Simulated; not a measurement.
# Cl8Zn4, PBE: a self-consistent calculation at fixed positions

Program: an electronic-structure code (development build), plane waves with its own PAW datasets. The cell is disordered. It was generated, and needn't be a real material.

## Input

Lengths are in Å, energies in eV and positions fractional. Keys for the starting density, mixing and convergence are left out.

```yaml
crystal:
  lattice:
    - [7.148011, 0.676005, 0.653902]
    - [1.308578, 8.448834, 2.420336]
    - [0.801147, 0.044627, 5.860558]
  atoms:
    - { symbol: Cl, position: [0.81643, 0.717741, 0.695666] }
    - { symbol: Cl, position: [0.526808, 0.096599, 0.777745] }
    - { symbol: Cl, position: [0.590607, 0.680596, 0.194531] }
    - { symbol: Cl, position: [0.38302, 0.800198, 0.729012] }
    - { symbol: Zn, position: [0.121672, 0.537979, 0.038876] }
    - { symbol: Zn, position: [0.636032, 0.429236, 0.709873] }
    - { symbol: Zn, position: [0.637772, 0.998918, 0.290151] }
    - { symbol: Zn, position: [0.188695, 0.203936, 0.471719] }
    - { symbol: Cl, position: [0.962909, 0.951476, 0.847178] }
    - { symbol: Cl, position: [0.199627, 0.906931, 0.27724] }
    - { symbol: Cl, position: [0.00407, 0.229623, 0.004287] }
    - { symbol: Cl, position: [0.246081, 0.55196, 0.497398] }
kpoints:
  mp_grid: { grid: [3, 2, 3], shift: [0.0, 0.0, 0.5] }
magnetization:
  spin_polarized: false
scf:
  occupations: { method: fermi_dirac }
  lower_state_search: "off"
hamiltonian:
  pseudopotentials: { kind: paw }
  xc: pbe
basis:
  ecutwfc: 420
```

## Result

- Free energy: -21908.9920 eV per cell, -1825.7493 eV per atom (its zero depends on the PAW datasets)
- Energy extrapolated to zero smearing: -21908.7854 eV per cell
- Valence electrons: 104
- k-points at the start of the run: 10
- Spin: not polarised

Electrons near each atom are the smooth valence density's integral over a sphere (radii in Å: Cl 1.28, Zn 1.40). The spheres may overlap, only waves up to 11 Å⁻¹ are summed, and the values aren't ionic charges.

| Atom | Electrons |
|---|---|
| Cl 1 | 5.98 |
| Cl 2 | 6.01 |
| Cl 3 | 6.00 |
| Cl 4 | 5.98 |
| Zn 5 | 10.54 |
| Zn 6 | 10.53 |
| Zn 7 | 10.50 |
| Zn 8 | 10.56 |
| Cl 9 | 5.99 |
| Cl 10 | 5.96 |
| Cl 11 | 6.01 |
| Cl 12 | 6.01 |

Long-wave Fourier components of the smooth valence density, as its integral over the cell times exp(-iG·r), in electrons:

| h k l | d, Å | Re | Im |
|---|---|---|---|
| 0 1 0 | 8.300 | 2.94 | 2.99 |
| 1 0 0 | 6.872 | -1.36 | -6.05 |
| 1 1 0 | 5.932 | -7.52 | -0.71 |
| 0 0 1 | 5.575 | -2.75 | 5.86 |
| 0 1 1 | 5.290 | -2.03 | -4.93 |
| 1 1 1 | 4.923 | 4.72 | 15.7 |
| 1 -1 0 | 4.824 | -0.07 | 8.95 |
| 1 0 1 | 4.715 | 3.25 | 2.52 |
| 0 1 -1 | 4.165 | -6.72 | 14.4 |
| 0 2 0 | 4.150 | 11.3 | -6.35 |
| 1 0 -1 | 4.026 | 18.8 | 7.48 |
| 1 2 0 | 3.932 | -11.4 | 3.34 |
| 1 2 1 | 3.876 | 17.4 | -12.6 |
| 0 2 1 | 3.826 | -0.09 | -6.05 |

This state isn't known to be the ground state.
